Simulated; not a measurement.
# Br6Rb2U, PBE: a self-consistent calculation at fixed positions

Program: an electronic-structure code (development build), plane waves with its own PAW datasets. The cell matches entry 1530945 of the Crystallography Open Database, at 1.038 times its volume per atom.

## Input

Lengths are in Å, energies in eV and positions fractional. Keys for the starting density, mixing and convergence are left out.

```yaml
crystal:
  lattice:
    - [0.0, 5.539261, 5.539261]
    - [5.539261, 0.0, 5.539261]
    - [5.539261, 5.539261, 0.0]
  atoms:
    - { symbol: Br, position: [0.75, 0.25, 0.25] }
    - { symbol: Br, position: [0.25, 0.75, 0.25] }
    - { symbol: Br, position: [0.25, 0.75, 0.75] }
    - { symbol: Br, position: [0.75, 0.25, 0.75] }
    - { symbol: Br, position: [0.25, 0.25, 0.75] }
    - { symbol: Br, position: [0.75, 0.75, 0.25] }
    - { symbol: Rb, position: [0.25, 0.25, 0.25] }
    - { symbol: Rb, position: [0.75, 0.75, 0.75] }
    - { symbol: U, position: [0.0, 0.0, 0.0] }
kpoints:
  mp_grid: { grid: [3, 3, 3], shift: [0.0, 0.0, 0.0] }
magnetization:
  spin_polarized: false
scf:
  occupations: { method: fermi_dirac }
  lower_state_search: "off"
hamiltonian:
  pseudopotentials: { kind: paw }
  xc: pbe
basis:
  ecutwfc: 420
```

## Result

- Free energy: -37338.1533 eV per cell, -4148.6837 eV per atom (its zero depends on the PAW datasets)
- Energy extrapolated to zero smearing: -37337.9020 eV per cell
- Valence electrons: 74
- k-points at the start of the run: 4
- Spin: not polarised

Electrons near each atom are the smooth valence density's integral over a sphere (radii in Å: Br 1.40, Rb 1.40, U 1.40). The spheres may overlap, only waves up to 11 Å⁻¹ are summed, and the values aren't ionic charges.

| Atom | Electrons |
|---|---|
| Br 1 | 6.10 |
| Br 2 | 6.10 |
| Br 3 | 6.10 |
| Br 4 | 6.10 |
| Br 5 | 6.10 |
| Br 6 | 6.10 |
| Rb 7 | 7.42 |
| Rb 8 | 7.42 |
| U 9 | 10.88 |

Long-wave Fourier components of the smooth valence density, as the integral over the cell of the density times exp(-iG·r), in electrons:

| h k l | d, Å | Re | Im |
|---|---|---|---|
| 0 0 1 | 6.396 | 11.0 | 0.00 |
| 0 1 0 | 6.396 | 11.0 | 0.00 |
| 1 0 0 | 6.396 | 11.0 | 0.00 |
| 1 1 1 | 6.396 | 11.0 | 0.00 |
| 0 1 1 | 5.539 | 7.61 | 0.00 |
| 1 0 1 | 5.539 | 7.61 | 0.00 |
| 1 1 0 | 5.539 | 7.61 | 0.00 |
| 0 1 -1 | 3.917 | 10.2 | 0.00 |
| 1 0 -1 | 3.917 | 10.2 | 0.00 |
| 1 1 2 | 3.917 | 10.2 | 0.00 |
| 1 2 1 | 3.917 | 10.2 | 0.00 |
| 1 -1 0 | 3.917 | 10.2 | 0.00 |
| 2 1 1 | 3.917 | 10.2 | 0.00 |
| 0 1 2 | 3.340 | 6.38 | 0.00 |

This state isn't known to be the ground state.
